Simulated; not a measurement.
# Ir4Ga4, PBE: a self-consistent calculation at fixed positions

Program: an electronic-structure code (development build), plane waves with its own PAW datasets. The cell is strained, with displaced atoms. It was generated, and needn't be a real material.

## Input

Lengths are in Å, energies in eV and positions fractional. Keys for the starting density, mixing and convergence are left out.

```yaml
crystal:
  lattice:
    - [2.856561, -0.014036, -2.801791]
    - [-0.032379, 5.736463, -0.004307]
    - [2.986063, -0.018343, 2.931293]
  atoms:
    - { symbol: Ir, position: [0.014095, 0.183377, 0.524808] }
    - { symbol: Ir, position: [0.006068, 0.76592, 0.472539] }
    - { symbol: Ir, position: [0.431809, 0.255447, 0.001358] }
    - { symbol: Ir, position: [0.51964, 0.756066, 0.035116] }
    - { symbol: Ga, position: [0.040211, 0.974791, 0.001583] }
    - { symbol: Ga, position: [0.978588, 0.472019, 0.050146] }
    - { symbol: Ga, position: [0.466051, 0.986712, 0.553516] }
    - { symbol: Ga, position: [0.473815, 0.462121, 0.451737] }
kpoints:
  mp_grid: { grid: [5, 3, 4], shift: [0.0, 0.5, 0.5] }
magnetization:
  spin_polarized: false
scf:
  occupations: { method: fermi_dirac }
  lower_state_search: "off"
hamiltonian:
  pseudopotentials: { kind: paw }
  xc: pbe
basis:
  ecutwfc: 420
```

## Result

- Free energy: -62867.8259 eV per cell, -7858.4782 eV per atom (its zero depends on the PAW datasets)
- Energy extrapolated to zero smearing: -62867.7911 eV per cell
- Valence electrons: 120
- k-points at the start of the run: 30
- Spin: not polarised

Electrons near each atom are the smooth valence density's integral over a sphere (radii in Å: Ir 1.40, Ga 1.40). The spheres may overlap, only waves up to 11 Å⁻¹ are summed, and the values aren't ionic charges.

| Atom | Electrons |
|---|---|
| Ir 1 | 16.94 |
| Ir 2 | 16.78 |
| Ir 3 | 16.84 |
| Ir 4 | 16.61 |
| Ga 5 | 13.75 |
| Ga 6 | 13.10 |
| Ga 7 | 13.78 |
| Ga 8 | 13.09 |

Long-wave Fourier components of the smooth valence density, as its integral over the cell times exp(-iG·r), in electrons:

| h k l | d, Å | Re | Im |
|---|---|---|---|
| 0 1 0 | 5.736 | 7.77 | -0.77 |
| 0 0 1 | 4.184 | 0.59 | -6.19 |
| 1 0 0 | 4.000 | 1.14 | -10.4 |
| 0 1 -1 | 3.394 | -9.62 | -9.10 |
| 0 1 1 | 3.366 | -0.81 | 9.44 |
| 1 -1 0 | 3.292 | 11.1 | -5.60 |
| 1 1 0 | 3.271 | -0.85 | -3.07 |
| 1 0 1 | 2.919 | -2.84 | -0.61 |
| 0 2 0 | 2.868 | -1.46 | 7.60 |
| 1 0 -1 | 2.864 | -4.12 | 1.52 |
| 1 -1 1 | 2.613 | -1.07 | -2.07 |
| 1 1 1 | 2.590 | -5.59 | -6.67 |
| 1 1 -1 | 2.564 | -9.39 | -2.66 |
| 1 -1 -1 | 2.562 | 0.14 | 2.61 |

This state isn't known to be the ground state.
